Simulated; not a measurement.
# Al6Zr2, PBE: a self-consistent calculation at fixed positions

Program: an electronic-structure code (development build), plane waves with its own PAW datasets. The cell is a slab in vacuum. It was generated, and needn't be a real material.

## Input

Lengths are in Å, energies in eV and positions fractional. Keys for the starting density, mixing and convergence are left out.

```yaml
crystal:
  lattice:
    - [4.026961, 0.0, 0.0]
    - [-0.144083, 4.014125, 0.0]
    - [0.0, 0.0, 17.863126]
  atoms:
    - { symbol: Al, position: [0.790629, 0.228803, 0.186092] }
    - { symbol: Al, position: [0.230193, 0.745127, 0.185204] }
    - { symbol: Al, position: [0.317367, 0.705266, 0.442501] }
    - { symbol: Al, position: [0.759414, 0.258272, 0.422998] }
    - { symbol: Al, position: [0.72844, 0.615305, 0.306656] }
    - { symbol: Al, position: [0.731276, 0.697396, 0.05749] }
    - { symbol: Zr, position: [0.255397, 0.191159, 0.072801] }
    - { symbol: Zr, position: [0.281544, 0.250318, 0.283085] }
kpoints:
  mp_grid: { grid: [5, 5, 1], shift: [0.5, 0.0, 0.0] }
magnetization:
  spin_polarized: false
scf:
  occupations: { method: fermi_dirac }
  lower_state_search: "off"
hamiltonian:
  pseudopotentials: { kind: paw }
  xc: pbe
basis:
  ecutwfc: 420
```

## Result

- Free energy: -11590.9165 eV per cell, -1448.8646 eV per atom (its zero depends on the PAW datasets)
- Energy extrapolated to zero smearing: -11590.8422 eV per cell
- Valence electrons: 42
- k-points at the start of the run: 13
- Spin: not polarised

Electrons near each atom are the smooth valence density's integral over a sphere (radii in Å: Al 1.40, Zr 1.40). The spheres may overlap, only waves up to 11 Å⁻¹ are summed, and the values aren't ionic charges.

| Atom | Electrons |
|---|---|
| Al 1 | 2.41 |
| Al 2 | 2.39 |
| Al 3 | 1.83 |
| Al 4 | 1.98 |
| Al 5 | 2.42 |
| Al 6 | 2.07 |
| Zr 7 | 10.09 |
| Zr 8 | 10.42 |

Long-wave Fourier components of the smooth valence density, as its integral over the cell times exp(-iG·r), in electrons:

| h k l | d, Å | Re | Im |
|---|---|---|---|
| 0 0 1 | 17.863 | 6.82 | -28.0 |
| 0 0 2 | 8.932 | -3.60 | -4.24 |
| 0 0 3 | 5.954 | 5.36 | -4.77 |
| 0 0 4 | 4.466 | 3.33 | -11.8 |
| 1 0 0 | 4.024 | -2.15 | -13.0 |
| 0 1 0 | 4.014 | 1.12 | -13.3 |
| 1 0 1 | 3.926 | -8.70 | -3.11 |
| 1 0 -1 | 3.926 | 9.87 | -6.28 |
| 0 1 1 | 3.917 | -6.99 | -4.15 |
| 0 1 -1 | 3.917 | 12.7 | -3.82 |
| 1 0 2 | 3.669 | -2.52 | 1.29 |
| 1 0 -2 | 3.669 | 3.85 | 3.16 |
| 0 1 2 | 3.661 | -0.43 | 0.32 |
| 0 1 -2 | 3.661 | 3.73 | 5.84 |

This state isn't known to be the ground state.
